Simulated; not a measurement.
# Na4Bi2As2, a composed functional: a self-consistent calculation at fixed positions

Program: an electronic-structure code (development build), plane waves with its own PAW datasets. The cell is a known structure type with other elements put in, at an estimated volume. It was generated, and needn't be a real material.

## Input

Lengths are in Å, energies in eV and positions fractional. Keys for the starting density, mixing and convergence are left out.

```yaml
crystal:
  lattice:
    - [4.607577, 3.857994, 0.0]
    - [4.607577, -3.857994, 0.0]
    - [0.0, 0.0, -5.860376]
  atoms:
    - { symbol: Na, position: [0.683, 0.963, 0.722] }
    - { symbol: Na, position: [0.317, 0.037, 0.222] }
    - { symbol: Na, position: [0.963, 0.683, 0.278] }
    - { symbol: Na, position: [0.037, 0.317, 0.778] }
    - { symbol: Bi, position: [0.5052, 0.5052, 0.0] }
    - { symbol: Bi, position: [0.4948, 0.4948, 0.5] }
    - { symbol: As, position: [0.2158, 0.7842, 0.75] }
    - { symbol: As, position: [0.7842, 0.2158, 0.25] }
kpoints:
  mp_grid: { grid: [3, 3, 3], shift: [0.5, 0.5, 0.5] }
magnetization:
  spin_polarized: false
scf:
  occupations: { method: cold, width: 0.0209 }
  lower_state_search: "off"
hamiltonian:
  pseudopotentials: { kind: paw }
  xc: { exchange: { slater: 0.15, rpw86: 0.85 }, correlation: pbe }
basis:
  ecutwfc: 420
```

## Result

- Free energy: -40503.8700 eV per cell, -5062.9837 eV per atom (its zero depends on the PAW datasets)
- Energy extrapolated to zero smearing: -40503.8691 eV per cell
- Valence electrons: 96
- k-points at the start of the run: 8
- Spin: not polarised

Electrons near each atom are the smooth valence density's integral over a sphere (radii in Å: Na 1.40, Bi 1.40, As 1.40). The spheres may overlap, only waves up to 11 Å⁻¹ are summed, and the values aren't ionic charges.

| Atom | Electrons |
|---|---|
| Na 1 | 8.24 |
| Na 2 | 8.24 |
| Na 3 | 8.24 |
| Na 4 | 8.24 |
| Bi 5 | 13.06 |
| Bi 6 | 13.06 |
| As 7 | 14.05 |
| As 8 | 14.05 |

Long-wave Fourier components of the smooth valence density, as its integral over the cell times exp(-iG·r), in electrons:

| h k l | d, Å | Re | Im |
|---|---|---|---|
| 1 0 0 | 5.916 | -9.99 | 0.00 |
| 0 1 0 | 5.916 | -9.99 | 0.00 |
| 1 1 0 | 4.608 | 28.5 | 0.00 |
| 1 0 1 | 4.163 | 13.5 | -2.27 |
| 1 0 -1 | 4.163 | -13.5 | -2.27 |
| 0 1 1 | 4.163 | -13.5 | -2.27 |
| 0 1 -1 | 4.163 | 13.5 | -2.27 |
| 1 -1 0 | 3.858 | -6.61 | 0.00 |
| 1 1 1 | 3.622 | 0.00 | -5.22 |
| 1 1 -1 | 3.622 | 0.00 | -5.22 |
| 1 -1 1 | 3.222 | -17.4 | 0.00 |
| 1 -1 -1 | 3.222 | 17.4 | 0.00 |
| 2 0 0 | 2.958 | 0.38 | 0.00 |
| 0 2 0 | 2.958 | 0.38 | 0.00 |

This state isn't known to be the ground state.
